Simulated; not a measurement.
# Ge2Pr2Ti2, PBE: a self-consistent calculation at fixed positions

Program: an electronic-structure code (development build), plane waves with its own PAW datasets. The cell is a known structure type with other elements put in, then strained and with its atoms displaced. It was generated, and needn't be a real material.

## Input

Lengths are in Å, energies in eV and positions fractional. Keys for the starting density, mixing and convergence are left out.

```yaml
crystal:
  lattice:
    - [4.024931, 0.140295, 0.097611]
    - [0.140295, 4.248604, 0.095309]
    - [0.18452, 0.180169, 8.071933]
  atoms:
    - { symbol: Ge, position: [0.236421, 0.240871, 0.246588] }
    - { symbol: Ge, position: [0.741366, 0.736536, 0.756426] }
    - { symbol: Pr, position: [0.283313, 0.209421, 0.648461] }
    - { symbol: Pr, position: [0.710092, 0.778986, 0.344628] }
    - { symbol: Ti, position: [0.753334, 0.258165, 0.993519] }
    - { symbol: Ti, position: [0.248468, 0.754821, 0.998989] }
kpoints:
  mp_grid: { grid: [5, 4, 3], shift: [0.5, 0.5, 0.5] }
magnetization:
  spin_polarized: false
scf:
  occupations: { method: fermi_dirac }
  lower_state_search: "off"
hamiltonian:
  pseudopotentials: { kind: paw }
  xc: pbe
basis:
  ecutwfc: 420
```

## Result

- Free energy: -27460.5053 eV per cell, -4576.7509 eV per atom (its zero depends on the PAW datasets)
- Energy extrapolated to zero smearing: -27460.0411 eV per cell
- Valence electrons: 78
- k-points at the start of the run: 30
- Spin: not polarised

Electrons near each atom are the smooth valence density's integral over a sphere (radii in Å: Ge 1.40, Pr 1.40, Ti 1.40). The spheres may overlap, only waves up to 11 Å⁻¹ are summed, and the values aren't ionic charges.

| Atom | Electrons |
|---|---|
| Ge 1 | 13.08 |
| Ge 2 | 13.10 |
| Pr 3 | 10.48 |
| Pr 4 | 10.48 |
| Ti 5 | 10.73 |
| Ti 6 | 10.73 |

Long-wave Fourier components of the smooth valence density, as its integral over the cell times exp(-iG·r), in electrons:

| h k l | d, Å | Re | Im |
|---|---|---|---|
| 0 0 1 | 8.060 | 9.84 | 0.23 |
| 0 1 0 | 4.238 | 3.12 | 0.12 |
| 0 0 2 | 4.030 | -10.0 | 1.05 |
| 1 0 0 | 4.015 | -2.97 | -0.05 |
| 0 1 1 | 3.818 | -11.8 | -0.78 |
| 0 1 -1 | 3.688 | 7.76 | 1.58 |
| 1 0 1 | 3.660 | -8.28 | -0.74 |
| 1 0 -1 | 3.531 | 12.5 | 1.68 |
| 1 1 0 | 3.016 | -16.0 | -4.07 |
| 0 1 2 | 2.984 | -11.4 | -0.93 |
| 1 0 2 | 2.910 | -10.5 | -0.67 |
| 1 1 1 | 2.886 | 19.4 | 0.05 |
| 0 1 -2 | 2.861 | 9.44 | 0.14 |
| 1 -1 0 | 2.823 | 14.1 | -0.65 |

This state isn't known to be the ground state.
